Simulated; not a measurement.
# PAg, PBE: a self-consistent calculation at fixed positions

Program: an electronic-structure code (development build), plane waves with its own PAW datasets. The cell is a known structure type with other elements put in, at an estimated volume. It was generated, and needn't be a real material.

## Input

Lengths are in Å, energies in eV and positions fractional. Keys for the starting density, mixing and convergence are left out.

```yaml
crystal:
  lattice:
    - [3.342528, 0.0, 0.0]
    - [0.0, 3.342528, 0.0]
    - [0.0, 0.0, 3.355483]
  atoms:
    - { symbol: P, position: [0.5, 0.5, 0.5] }
    - { symbol: Ag, position: [0.0, 0.0, 0.0] }
kpoints:
  mp_grid: { grid: [5, 5, 5], shift: [0.0, 0.0, 0.0] }
magnetization:
  spin_polarized: false
scf:
  occupations: { method: fermi_dirac }
  lower_state_search: "off"
hamiltonian:
  pseudopotentials: { kind: paw }
  xc: pbe
basis:
  ecutwfc: 420
```

## Result

- Free energy: -8345.2488 eV per cell, -4172.6244 eV per atom (its zero depends on the PAW datasets)
- Energy extrapolated to zero smearing: -8345.2402 eV per cell
- Valence electrons: 24
- k-points at the start of the run: 18
- Spin: not polarised

Electrons near each atom are the smooth valence density's integral over a sphere (radii in Å: P 1.39, Ag 1.40). The spheres may overlap, only waves up to 11 Å⁻¹ are summed, and the values aren't ionic charges.

| Atom | Electrons |
|---|---|
| P 1 | 4.06 |
| Ag 2 | 17.92 |

Long-wave Fourier components of the smooth valence density, as its integral over the cell times exp(-iG·r), in electrons:

| h k l | d, Å | Re | Im |
|---|---|---|---|
| 0 0 1 | 3.356 | 11.4 | 0.00 |
| 0 1 0 | 3.342 | 11.4 | 0.00 |
| 1 0 0 | 3.342 | 11.4 | 0.00 |
| 0 1 1 | 2.368 | 11.0 | 0.00 |
| 0 1 -1 | 2.368 | 11.0 | 0.00 |
| 1 0 1 | 2.368 | 11.0 | 0.00 |
| 1 0 -1 | 2.368 | 11.0 | 0.00 |
| 1 1 0 | 2.364 | 11.0 | 0.00 |
| 1 -1 0 | 2.364 | 11.0 | 0.00 |
| 1 1 1 | 1.932 | 7.78 | 0.00 |
| 1 1 -1 | 1.932 | 7.78 | 0.00 |
| 1 -1 1 | 1.932 | 7.78 | 0.00 |
| 1 -1 -1 | 1.932 | 7.78 | 0.00 |
| 0 0 2 | 1.678 | 6.31 | 0.00 |

This state isn't known to be the ground state.
